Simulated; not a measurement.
# Pd2Si2Y, r2SCAN: a self-consistent calculation at fixed positions

Program: an electronic-structure code (development build), plane waves with its own PAW datasets. The cell is a known structure type with other elements put in, at an estimated volume. It was generated, and needn't be a real material.

## Input

Lengths are in Å, energies in eV and positions fractional. Keys for the starting density, mixing and convergence are left out.

```yaml
crystal:
  lattice:
    - [0.0, 4.123093, 0.0]
    - [4.123093, 0.0, 0.0]
    - [2.061546, 2.061546, -4.82607]
  atoms:
    - { symbol: Pd, position: [0.75, 0.25, 0.5] }
    - { symbol: Pd, position: [0.25, 0.75, 0.5] }
    - { symbol: Si, position: [0.375, 0.375, 0.25] }
    - { symbol: Si, position: [0.625, 0.625, 0.75] }
    - { symbol: "Y", position: [0.0, 0.0, 0.0] }
kpoints:
  mp_grid: { grid: [5, 5, 4], shift: [0.0, 0.0, 0.0] }
magnetization:
  spin_polarized: false
scf:
  occupations: { method: fermi_dirac }
  lower_state_search: "off"
hamiltonian:
  pseudopotentials: { kind: paw }
  xc: r2scan
basis:
  ecutwfc: 500
```

## Result

- Free energy: -19114.1306 eV per cell, -3822.8261 eV per atom (its zero depends on the PAW datasets)
- Energy extrapolated to zero smearing: -19114.0983 eV per cell
- Valence electrons: 55
- k-points at the start of the run: 33
- Spin: not polarised

Electrons near each atom are the smooth valence density's integral over a sphere (radii in Å: Pd 1.40, Si 1.40, Y 1.40). The spheres may overlap, only waves up to 11 Å⁻¹ are summed, and the values aren't ionic charges.

| Atom | Electrons |
|---|---|
| Pd 1 | 17.75 |
| Pd 2 | 17.75 |
| Si 3 | 3.86 |
| Si 4 | 3.86 |
| Y 5 | 8.83 |

Long-wave Fourier components of the smooth valence density, as its integral over the cell times exp(-iG·r), in electrons:

| h k l | d, Å | Re | Im |
|---|---|---|---|
| 0 0 1 | 4.826 | -22.2 | 0.00 |
| 0 1 0 | 3.792 | 4.00 | 0.00 |
| 0 1 1 | 3.792 | 4.00 | 0.00 |
| 1 0 0 | 3.792 | 4.00 | 0.00 |
| 1 0 1 | 3.792 | 4.00 | 0.00 |
| 1 1 1 | 2.916 | -15.9 | 0.00 |
| 1 -1 0 | 2.916 | -15.9 | 0.00 |
| 0 1 2 | 2.537 | 4.98 | 0.00 |
| 0 1 -1 | 2.537 | 4.98 | 0.00 |
| 1 0 2 | 2.537 | 4.98 | 0.00 |
| 1 0 -1 | 2.537 | 4.98 | 0.00 |
| 1 1 0 | 2.495 | 23.7 | 0.00 |
| 1 1 2 | 2.495 | 23.7 | 0.00 |
| 1 -1 1 | 2.495 | 23.7 | 0.00 |

This state isn't known to be the ground state.
